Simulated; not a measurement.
# Sr2CuO2Cl2, PBE with spin-orbit coupling: a self-consistent calculation at fixed positions

Program: an electronic-structure code (development build), plane waves with its own PAW datasets. The cell is strained, with displaced atoms. It was generated, and needn't be a real material.

## Input

Lengths are in Å, energies in eV and positions fractional. Keys for the starting density, mixing and convergence are left out.

```yaml
crystal:
  lattice:
    - [0.000334, 3.977142, -6.5e-05]
    - [3.989912, 0.000334, 0.001186]
    - [1.992793, 1.988865, -7.811376]
  atoms:
    - { symbol: Sr, position: [0.394271, 0.400078, 0.225659] }
    - { symbol: Sr, position: [0.584507, 0.612649, 0.811246] }
    - { symbol: Cu, position: [0.010011, 0.015418, 0.006451], spin: 1, spin_axis: [0.24, 0.23953, -0.94076] }
    - { symbol: O, position: [0.45727, 0.988126, 0.02488] }
    - { symbol: O, position: [0.027648, 0.486085, 0.978077] }
    - { symbol: Cl, position: [0.229562, 0.215347, 0.634408] }
    - { symbol: Cl, position: [0.807219, 0.826369, 0.392401] }
kpoints:
  mp_grid: { grid: [5, 5, 3], shift: [0.0, 0.5, 0.0] }
magnetization:
  noncollinear: true
  spin_orbit: true
scf:
  occupations: { method: fermi_dirac }
hamiltonian:
  pseudopotentials: { kind: paw_fr }
  xc: pbe
basis:
  ecutwfc: 420
```

## Result

- Free energy: -17017.9133 eV per cell, -2431.1305 eV per atom (its zero depends on the PAW datasets)
- Energy extrapolated to zero smearing: -17017.8981 eV per cell
- Valence electrons: 65
- k-points at the start of the run: 75
- Spin: spinor wavefunctions, with every site's spin moment under 0.01 μB

Electrons near each atom are the smooth valence density's integral over a sphere (radii in Å: Sr 1.40, Cu 1.40, O 0.95, Cl 1.28). The spheres may overlap, only waves up to 11 Å⁻¹ are summed, and the values aren't ionic charges.

| Atom | Electrons |
|---|---|
| Sr 1 | 8.06 |
| Sr 2 | 8.18 |
| Cu 3 | 19.16 |
| O 4 | 5.68 |
| O 5 | 5.69 |
| Cl 6 | 6.25 |
| Cl 7 | 6.24 |

Long-wave Fourier components of the smooth valence density, as the integral over the cell of the density times exp(-iG·r), in electrons:

| h k l | d, Å | Re | Im |
|---|---|---|---|
| 0 0 1 | 7.812 | 24.9 | -0.54 |
| 0 0 2 | 3.906 | 16.2 | 0.82 |
| 0 1 0 | 3.866 | 9.60 | -1.61 |
| 0 1 1 | 3.865 | 9.98 | -3.09 |
| 1 0 1 | 3.854 | 11.3 | -2.87 |
| 1 0 0 | 3.854 | 8.32 | -4.20 |
| 0 1 -1 | 3.168 | 11.6 | 1.19 |
| 0 1 2 | 3.166 | 11.3 | -4.31 |
| 1 0 2 | 3.161 | 11.7 | -0.07 |
| 1 0 -1 | 3.161 | 11.6 | -2.90 |
| 1 1 1 | 2.817 | 19.8 | -6.68 |
| 1 -1 0 | 2.817 | 20.6 | 1.77 |
| 1 1 0 | 2.650 | 3.20 | -1.98 |
| 1 -1 1 | 2.650 | 3.26 | 0.52 |

This state isn't known to be the ground state.
